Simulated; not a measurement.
# Br2, a composed functional: a self-consistent calculation at fixed positions

Program: an electronic-structure code (development build), plane waves with its own PAW datasets. The system is an isolated atom, molecule or cluster in a periodic box.

## Input

Lengths are in Å, energies in eV and positions fractional. Keys for the starting density, mixing and convergence are left out.

```yaml
crystal:
  lattice:
    - [9.995421, 0.0, 0.0]
    - [0.0, 10.458017, 0.0]
    - [0.0, 0.0, 11.533472]
  atoms:
    - { symbol: Br, position: [0.4555, 0.148626, 0.770764] }
    - { symbol: Br, position: [0.298516, 0.182209, 0.901691] }
kpoints:
  mp_grid: { grid: [1, 1, 1], shift: [0.0, 0.0, 0.0] }
magnetization:
  spin_polarized: false
scf:
  occupations: { method: gaussian, width: 0.0641 }
  lower_state_search: "off"
hamiltonian:
  pseudopotentials: { kind: paw }
  xc: { exchange: r2scan, correlation: pbe }
basis:
  ecutwfc: 500
```

## Result

- Free energy: -5584.4896 eV per cell, -2792.2448 eV per atom (its zero depends on the PAW datasets)
- Energy extrapolated to zero smearing: -5584.4896 eV per cell
- Valence electrons: 14
- k-points at the start of the run: 1
- Spin: not polarised

Electrons near each atom are the smooth valence density's integral over a sphere (radii in Å: Br 1.40). The spheres may overlap, only waves up to 11 Å⁻¹ are summed, and the values aren't ionic charges.

| Atom | Electrons |
|---|---|
| Br 1 | 6.13 |
| Br 2 | 6.13 |

Long-wave Fourier components of the smooth valence density, as its integral over the cell times exp(-iG·r), in electrons:

| h k l | d, Å | Re | Im |
|---|---|---|---|
| 0 0 1 | 11.534 | 6.23 | 10.3 |
| 0 1 0 | 10.458 | 6.52 | -11.1 |
| 1 0 0 | 9.995 | -8.15 | -7.95 |
| 0 1 1 | 7.747 | 10.6 | -0.11 |
| 0 1 -1 | 7.747 | -5.53 | -10.2 |
| 1 0 1 | 7.553 | 2.75 | -11.7 |
| 1 0 -1 | 7.553 | -7.35 | 1.92 |
| 1 1 0 | 7.226 | -10.6 | 2.91 |
| 1 -1 0 | 7.226 | 2.37 | -9.62 |
| 1 1 1 | 6.123 | -8.04 | -7.68 |
| 1 1 -1 | 6.123 | -2.15 | 7.61 |
| 1 -1 1 | 6.123 | 10.4 | -3.24 |
| 1 -1 -1 | 6.123 | -4.31 | -4.29 |
| 0 0 2 | 5.767 | -3.51 | 6.63 |

This state isn't known to be the ground state.
